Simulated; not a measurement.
# S2CrK, PBE +U with spin-orbit coupling: a self-consistent calculation at fixed positions

Program: an electronic-structure code (development build), plane waves with its own PAW datasets. The cell is a known structure type with other elements put in, then strained and with its atoms displaced. It was generated, and needn't be a real material.

## Input

Lengths are in Å, energies in eV and positions fractional. Keys for the starting density, mixing and convergence are left out.

```yaml
crystal:
  lattice:
    - [0.005644, 3.734393, -0.015985]
    - [3.242954, -1.862308, 0.00564]
    - [-1.072266, 1.896656, -7.265711]
  atoms:
    - { symbol: S, position: [0.804423, 0.735428, 0.178858] }
    - { symbol: S, position: [0.227407, 0.246013, 0.758269] }
    - { symbol: Cr, position: [0.510067, 0.923655, 0.982482], spin: 3, spin_axis: [0.79601, -0.48362, 0.36398] }
    - { symbol: K, position: [0.034332, 0.46363, 0.49086] }
kpoints:
  mp_grid: { grid: [6, 6, 3], shift: [0.0, 0.0, 0.0] }
magnetization:
  noncollinear: true
  spin_orbit: true
scf:
  occupations: { method: gaussian, width: 0.1015 }
hamiltonian:
  pseudopotentials: { kind: paw_fr }
  xc: pbe
  hubbard:
    projectors: all-electron-ortho-atomic
    sites: [{ species: Cr, l: d, u_eff: 1.9 }]
basis:
  ecutwfc: 420
```

## Result

- Free energy: -6721.6093 eV per cell, -1680.4023 eV per atom (its zero depends on the PAW datasets)
- Energy extrapolated to zero smearing: -6721.6093 eV per cell
- Valence electrons: 35
- k-points at the start of the run: 108
- Spin: spinor wavefunctions
- Total spin moment of the cell: about (2.4, -1.4, 1.1) μB

Electrons near each atom are the smooth valence density's integral over a sphere (radii in Å: S 1.32, Cr 1.40, K 1.40). The spheres may overlap, only waves up to 11 Å⁻¹ are summed, and the values aren't ionic charges. The spin moments are the program's own, under a smooth weight round each atom that overlaps its neighbours', so an atom can show some of a neighbour's spin and they needn't add up to the total.

| Atom | Electrons | Spin moment (x, y, z), μB |
|---|---|---|
| S 1 | 5.30 | -0.11, 0.07, -0.05 |
| S 2 | 5.29 | -0.12, 0.07, -0.05 |
| Cr 3 | 12.84 | 2.38, -1.45, 1.09 |
| K 4 | 7.93 | -0.01, 0.01, -0.01 |

Eigenvalues of the Hubbard occupation matrices (spin and orbital together):

- Cr 3 3d: 0.05 0.06 0.06 0.19 0.21 0.52 0.53 0.98 0.99 0.99

Long-wave Fourier components of the smooth valence density, as its integral over the cell times exp(-iG·r), in electrons:

| h k l | d, Å | Re | Im |
|---|---|---|---|
| 0 0 1 | 7.258 | 7.44 | 1.50 |
| 0 0 2 | 3.629 | 10.2 | 0.54 |
| 0 1 0 | 3.211 | 3.14 | 3.21 |
| 1 0 0 | 3.202 | -2.99 | -0.69 |
| 1 -1 1 | 3.201 | -3.94 | 2.02 |
| 1 0 1 | 3.113 | -9.02 | 0.94 |
| 0 1 -1 | 3.109 | 8.54 | 5.12 |
| 1 -1 0 | 3.093 | -7.49 | 6.31 |
| 0 1 1 | 2.790 | 16.2 | 7.40 |
| 1 -1 2 | 2.788 | -17.2 | 3.29 |
| 1 0 -1 | 2.775 | -17.0 | 3.97 |
| 1 0 2 | 2.610 | -3.03 | -1.45 |
| 0 1 -2 | 2.600 | 2.14 | 2.32 |
| 1 -1 -1 | 2.588 | -1.03 | 2.36 |

This state isn't known to be the ground state.
